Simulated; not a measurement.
# Sb2Ru3Er, PBE: a self-consistent calculation at fixed positions

Program: an electronic-structure code (development build), plane waves with its own PAW datasets. The cell is a known structure type with other elements put in, then strained and with its atoms displaced. It was generated, and needn't be a real material.

## Input

Lengths are in Å, energies in eV and positions fractional. Keys for the starting density, mixing and convergence are left out.

```yaml
crystal:
  lattice:
    - [3.228684, 5.515546, -0.0312]
    - [-3.093918, 5.437739, -0.058851]
    - [0.01526, -0.028691, 3.452292]
  atoms:
    - { symbol: Sb, position: [0.378096, 0.354035, 0.022524] }
    - { symbol: Sb, position: [0.67524, 0.671346, 0.062986] }
    - { symbol: Ru, position: [0.545909, 0.457705, 0.476778] }
    - { symbol: Ru, position: [0.520728, 0.977385, 0.531003] }
    - { symbol: Ru, position: [0.017045, 0.517047, 0.570326] }
    - { symbol: Er, position: [0.051515, 0.012893, 0.054206] }
kpoints:
  mp_grid: { grid: [3, 4, 5], shift: [0.5, 0.0, 0.5] }
magnetization:
  spin_polarized: false
scf:
  occupations: { method: fermi_dirac }
  lower_state_search: "off"
hamiltonian:
  pseudopotentials: { kind: paw }
  xc: pbe
basis:
  ecutwfc: 420
```

## Result

- Free energy: -42688.2842 eV per cell, -7114.7140 eV per atom (its zero depends on the PAW datasets)
- Energy extrapolated to zero smearing: -42687.9377 eV per cell
- Valence electrons: 100
- k-points at the start of the run: 31
- Spin: not polarised

Electrons near each atom are the smooth valence density's integral over a sphere (radii in Å: Sb 1.40, Ru 1.40, Er 1.40). The spheres may overlap, only waves up to 11 Å⁻¹ are summed, and the values aren't ionic charges.

| Atom | Electrons |
|---|---|
| Sb 1 | 13.89 |
| Sb 2 | 13.84 |
| Ru 3 | 15.82 |
| Ru 4 | 15.45 |
| Ru 5 | 15.22 |
| Er 6 | 19.86 |

Long-wave Fourier components of the smooth valence density, as its integral over the cell times exp(-iG·r), in electrons:

| h k l | d, Å | Re | Im |
|---|---|---|---|
| 1 0 0 | 5.534 | -9.79 | 0.67 |
| 1 1 0 | 5.475 | -4.46 | -2.88 |
| 0 1 0 | 5.417 | -7.81 | -0.64 |
| 0 0 1 | 3.452 | 2.36 | -5.34 |
| 2 1 0 | 3.195 | 18.1 | -12.1 |
| 1 -1 0 | 3.160 | 21.6 | -7.75 |
| 1 2 0 | 3.127 | 19.7 | -20.0 |
| 1 1 -1 | 2.942 | 19.5 | 4.79 |
| 0 1 -1 | 2.932 | 12.3 | 2.63 |
| 1 0 -1 | 2.929 | 11.5 | -7.58 |
| 1 0 1 | 2.928 | 14.0 | -4.56 |
| 1 1 1 | 2.898 | 10.7 | -14.4 |
| 0 1 1 | 2.890 | 13.2 | -3.91 |
| 2 0 0 | 2.767 | 31.4 | -15.8 |

This state isn't known to be the ground state.
